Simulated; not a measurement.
# CuO6TeBa2, PBE +U: a self-consistent calculation at fixed positions

Program: an electronic-structure code (development build), plane waves with its own PAW datasets. The cell is strained, with displaced atoms. It was generated, and needn't be a real material.

## Input

Lengths are in Å, energies in eV and positions fractional. Keys for the starting density, mixing and convergence are left out.

```yaml
crystal:
  lattice:
    - [0.008813, 5.486995, 0.012218]
    - [5.578049, 0.008813, -0.009964]
    - [2.801133, 2.738459, -4.320264]
  atoms:
    - { symbol: Cu, position: [0.982825, 0.968377, 0.013071] }
    - { symbol: O, position: [0.267145, 0.257332, 0.993377] }
    - { symbol: O, position: [0.269452, 0.742244, 0.998167] }
    - { symbol: O, position: [0.718106, 0.707719, 0.042034] }
    - { symbol: O, position: [0.744319, 0.241945, 0.994966] }
    - { symbol: Te, position: [0.500785, 0.520969, 0.000401] }
    - { symbol: O, position: [0.260635, 0.294894, 0.436467] }
    - { symbol: O, position: [0.721928, 0.77249, 0.543768] }
    - { symbol: Ba, position: [0.705235, 0.245225, 0.527714] }
    - { symbol: Ba, position: [0.243381, 0.728084, 0.539729] }
kpoints:
  mp_grid: { grid: [4, 4, 4], shift: [0.5, 0.0, 0.5] }
magnetization:
  spin_polarized: true
scf:
  occupations: { method: fermi_dirac }
hamiltonian:
  pseudopotentials: { kind: paw }
  xc: pbe
  hubbard:
    projectors: atomic
    sites: [{ species: Cu, l: d, u: 3.44, j: 0.92 }]
basis:
  ecutwfc: 420
```

## Result

- Free energy: -28909.1640 eV per cell, -2890.9164 eV per atom (its zero depends on the PAW datasets)
- Energy extrapolated to zero smearing: -28909.1380 eV per cell
- Valence electrons: 91
- k-points at the start of the run: 32
- Spin: collinear
- Total spin moment of the cell: about -0.9 μB

Electrons near each atom are the smooth valence density's integral over a sphere (radii in Å: Cu 1.40, O 0.95, Te 1.40, Ba 1.40). The spheres may overlap, only waves up to 11 Å⁻¹ are summed, and the values aren't ionic charges. The spin moments are the program's own, from other spheres that don't overlap.

| Atom | Electrons | Spin moment, μB |
|---|---|---|
| Cu 1 | 18.64 | -0.55 |
| O 2 | 5.69 | -0.08 |
| O 3 | 5.89 | -0.04 |
| O 4 | 5.91 | -0.05 |
| O 5 | 5.67 | -0.10 |
| Te 6 | 15.90 | -0.01 |
| O 7 | 5.76 | -0.04 |
| O 8 | 5.71 | -0.04 |
| Ba 9 | 7.45 | 0.00 |
| Ba 10 | 7.43 | 0.00 |

Eigenvalues of the Hubbard occupation matrices (spin up; spin down):

- Cu 1 3d: 0.57 0.97 1.00 1.00 1.00; 0.99 0.99 1.00 1.00 1.00

Long-wave Fourier components of the smooth valence density, as its integral over the cell times exp(-iG·r), in electrons:

| h k l | d, Å | Re | Im |
|---|---|---|---|
| 0 1 1 | 4.694 | 1.97 | 3.93 |
| 0 1 0 | 4.679 | 1.24 | 4.70 |
| 1 0 0 | 4.642 | -0.82 | 1.47 |
| 1 0 1 | 4.623 | 3.17 | 0.15 |
| 0 0 1 | 4.321 | 27.7 | -0.52 |
| 1 1 1 | 3.918 | 26.4 | 0.54 |
| 1 -1 0 | 3.905 | 26.6 | 2.18 |
| 1 -1 -1 | 2.906 | 21.1 | 2.64 |
| 1 1 0 | 2.904 | 20.5 | 4.75 |
| 1 1 2 | 2.902 | 21.2 | 0.93 |
| 1 -1 1 | 2.889 | 20.7 | -5.81 |
| 0 2 1 | 2.789 | 18.4 | -3.14 |
| 2 0 1 | 2.744 | 19.3 | 4.53 |
| 0 1 2 | 2.563 | 11.5 | 1.05 |

This state isn't known to be the ground state.
